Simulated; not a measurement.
# ZnMnMg4In4, r2SCAN: a self-consistent calculation at fixed positions

Program: an electronic-structure code (development build), plane waves with its own PAW datasets. The cell is a stack of two films. It was generated, and needn't be a real material.

## Input

Lengths are in Å, energies in eV and positions fractional. Keys for the starting density, mixing and convergence are left out.

```yaml
crystal:
  lattice:
    - [3.730452, 0.019611, -0.033376]
    - [-0.020105, -3.808669, -0.01425]
    - [-0.139312, 0.058016, 15.517288]
  atoms:
    - { symbol: Zn, position: [0.197575, 0.358351, 0.038254] }
    - { symbol: Mn, position: [0.667509, 0.870206, 0.099844] }
    - { symbol: Mg, position: [0.324547, 0.966247, 0.44765] }
    - { symbol: Mg, position: [0.365, 0.001724, 0.870756] }
    - { symbol: Mg, position: [0.355104, 0.500637, 0.230315] }
    - { symbol: Mg, position: [0.343823, 0.450183, 0.660539] }
    - { symbol: In, position: [0.808922, 0.512564, 0.453036] }
    - { symbol: In, position: [0.794995, 0.481804, 0.854968] }
    - { symbol: In, position: [0.800787, 0.982382, 0.242176] }
    - { symbol: In, position: [0.779929, 0.000805, 0.657555] }
kpoints:
  mp_grid: { grid: [5, 5, 2], shift: [0.0, 0.5, 0.5] }
magnetization:
  spin_polarized: false
scf:
  occupations: { method: gaussian, width: 0.1395 }
  lower_state_search: "off"
hamiltonian:
  pseudopotentials: { kind: paw }
  xc: r2scan
basis:
  ecutwfc: 500
```

## Result

- Free energy: -37374.8816 eV per cell, -3737.4882 eV per atom (its zero depends on the PAW datasets)
- Energy extrapolated to zero smearing: -37374.8501 eV per cell
- Valence electrons: 119
- k-points at the start of the run: 25
- Spin: not polarised

Electrons near each atom are the smooth valence density's integral over a sphere (radii in Å: Zn 1.40, Mn 1.40, Mg 1.40, In 1.40). The spheres may overlap, only waves up to 11 Å⁻¹ are summed, and the values aren't ionic charges.

| Atom | Electrons |
|---|---|
| Zn 1 | 11.05 |
| Mn 2 | 14.25 |
| Mg 3 | 9.07 |
| Mg 4 | 9.09 |
| Mg 5 | 9.11 |
| Mg 6 | 9.13 |
| In 7 | 11.61 |
| In 8 | 11.62 |
| In 9 | 11.83 |
| In 10 | 11.63 |

Long-wave Fourier components of the smooth valence density, as its integral over the cell times exp(-iG·r), in electrons:

| h k l | d, Å | Re | Im |
|---|---|---|---|
| 0 0 1 | 15.515 | 6.19 | -4.71 |
| 0 0 2 | 7.758 | -1.37 | -8.35 |
| 0 0 3 | 5.172 | -9.60 | -3.77 |
| 0 0 4 | 3.879 | -9.88 | 14.4 |
| 0 1 0 | 3.808 | 2.39 | 1.05 |
| 1 0 0 | 3.730 | -10.2 | 10.4 |
| 0 1 -1 | 3.705 | -7.49 | 2.73 |
| 0 1 1 | 3.692 | 8.43 | -6.24 |
| 1 0 -1 | 3.641 | -4.56 | -3.07 |
| 1 0 1 | 3.612 | -0.58 | -1.51 |
| 0 1 -2 | 3.429 | -5.78 | 4.24 |
| 0 1 2 | 3.408 | -1.37 | -7.41 |
| 1 0 -2 | 3.385 | -0.62 | -12.0 |
| 1 0 2 | 3.338 | 7.46 | -3.74 |

This state isn't known to be the ground state.
